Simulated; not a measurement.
# S4Nb2, r2SCAN: a self-consistent calculation at fixed positions

Program: an electronic-structure code (development build), plane waves with its own PAW datasets. The cell is strained, with displaced atoms. It was generated, and needn't be a real material. It carries a charge of +2 e.

## Input

Lengths are in Å, energies in eV and positions fractional. Keys for the starting density, mixing and convergence are left out.

```yaml
crystal:
  lattice:
    - [5.067317, 2.966314, 0.00828]
    - [1.687035, -2.962772, 0.004095]
    - [-0.027677, 0.005108, -15.13024]
  atoms:
    - { symbol: S, position: [0.118604, 0.627469, 0.409557] }
    - { symbol: S, position: [0.632118, 0.085171, 0.396198] }
    - { symbol: S, position: [0.12739, 0.58835, 0.602138] }
    - { symbol: S, position: [0.622102, 0.074685, 0.608629] }
    - { symbol: Nb, position: [0.430488, 0.593418, 0.497314] }
    - { symbol: Nb, position: [0.993349, 0.080124, 0.500415] }
kpoints:
  mp_grid: { grid: [3, 5, 2], shift: [0.5, 0.0, 0.0] }
magnetization:
  spin_polarized: false
scf:
  occupations: { method: fermi_dirac }
  lower_state_search: "off"
hamiltonian:
  pseudopotentials: { kind: paw }
  xc: r2scan
total_charge: 2
basis:
  ecutwfc: 500
```

## Result

- Free energy: -12747.8842 eV per cell, -2124.6474 eV per atom (its zero depends on the PAW datasets)
- Energy extrapolated to zero smearing: -12747.7848 eV per cell
- Valence electrons: 48
- k-points at the start of the run: 16
- Spin: not polarised

Electrons near each atom are the smooth valence density's integral over a sphere (radii in Å: S 1.32, Nb 1.40). The spheres may overlap, only waves up to 11 Å⁻¹ are summed, and the values aren't ionic charges.

| Atom | Electrons |
|---|---|
| S 1 | 5.61 |
| S 2 | 5.05 |
| S 3 | 5.33 |
| S 4 | 4.96 |
| Nb 5 | 11.33 |
| Nb 6 | 11.50 |

Long-wave Fourier components of the smooth valence density, as the integral over the cell of the density times exp(-iG·r), in electrons:

| h k l | d, Å | Re | Im |
|---|---|---|---|
| 0 0 1 | 15.130 | -42.5 | 0.30 |
| 0 0 2 | 7.565 | 29.2 | -0.05 |
| 1 0 0 | 5.871 | 1.18 | -3.95 |
| 1 0 -1 | 5.479 | -1.61 | 4.00 |
| 1 0 1 | 5.468 | -1.08 | 4.16 |
| 0 0 3 | 5.043 | -14.9 | -0.76 |
| 1 0 -2 | 4.645 | 1.94 | -4.15 |
| 1 0 2 | 4.632 | 1.33 | -4.40 |
| 1 0 -3 | 3.831 | -1.75 | 4.01 |
| 1 0 3 | 3.820 | -1.57 | 4.26 |
| 0 0 4 | 3.783 | 5.75 | 1.58 |
| 0 1 0 | 3.409 | 0.94 | 1.48 |
| 0 1 -1 | 3.328 | -0.89 | -1.23 |
| 0 1 1 | 3.324 | -0.45 | -1.56 |

This state isn't known to be the ground state.
